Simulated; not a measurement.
# IrSi3La, HSE06: a self-consistent calculation at fixed positions

Program: an electronic-structure code (development build), plane waves with its own PAW datasets. The cell is strained, with displaced atoms. It was generated, and needn't be a real material.

## Input

Lengths are in Å, energies in eV and positions fractional. Keys for the starting density, mixing and convergence are left out.

```yaml
crystal:
  lattice:
    - [-0.029303, 4.136905, 0.014271]
    - [4.133994, -0.029303, 0.005175]
    - [2.046401, 2.037407, -4.746871]
  atoms:
    - { symbol: Ir, position: [0.982465, 0.057829, 0.993853] }
    - { symbol: Si, position: [0.753343, 0.764763, 0.480608] }
    - { symbol: Si, position: [0.649963, 0.169717, 0.756921] }
    - { symbol: Si, position: [0.120862, 0.552416, 0.80438] }
    - { symbol: La, position: [0.336131, 0.323057, 0.309288] }
kpoints:
  mp_grid: { grid: [3, 3, 3], shift: [0, 0, 0] }
magnetization:
  spin_polarized: false
scf:
  occupations: { method: fermi_dirac, width: 0.1056 }
hamiltonian:
  pseudopotentials: { kind: paw }
  xc: hse06
basis:
  ecutwfc: 420
```

## Result

The hybrid ran on the mesh above. Its free energy and density were then corrected to a 5×5×4 mesh, by adding the change that a PBE run showed between the two meshes.

- Free energy: -20101.8102 eV per cell, -4020.3620 eV per atom (its zero depends on the PAW datasets)
- Valence electrons: 40
- k-points at the start of the run: 14
- Spin: not polarised

Electrons near each atom are the smooth valence density's integral over a sphere (radii in Å: Ir 1.40, Si 1.40, La 1.40). The spheres may overlap, only waves up to 11 Å⁻¹ are summed, and the values aren't ionic charges.

| Atom | Electrons |
|---|---|
| Ir 1 | 16.96 |
| Si 2 | 3.89 |
| Si 3 | 4.09 |
| Si 4 | 4.91 |
| La 5 | 8.37 |

Long-wave Fourier components of the smooth valence density, as its integral over the cell times exp(-iG·r), in electrons:

| h k l | d, Å | Re | Im |
|---|---|---|---|
| 0 0 1 | 4.756 | 9.54 | -1.67 |
| 1 0 0 | 3.803 | 9.49 | -1.45 |
| 0 1 0 | 3.795 | 8.19 | -8.64 |
| 0 1 1 | 3.788 | 8.27 | -2.21 |
| 1 0 1 | 3.784 | 8.86 | 4.30 |
| 1 -1 0 | 2.945 | 11.6 | 4.66 |
| 1 1 1 | 2.903 | 12.2 | -1.02 |
| 1 0 -1 | 2.525 | 11.1 | -0.68 |
| 0 1 -1 | 2.519 | 9.63 | -3.85 |
| 0 1 2 | 2.513 | 10.4 | -0.73 |
| 1 0 2 | 2.508 | 10.7 | 3.01 |
| 1 -1 -1 | 2.507 | 5.99 | 7.21 |
| 1 -1 1 | 2.500 | 4.91 | 0.69 |
| 1 1 0 | 2.486 | 5.78 | 1.07 |

This state isn't known to be the ground state.
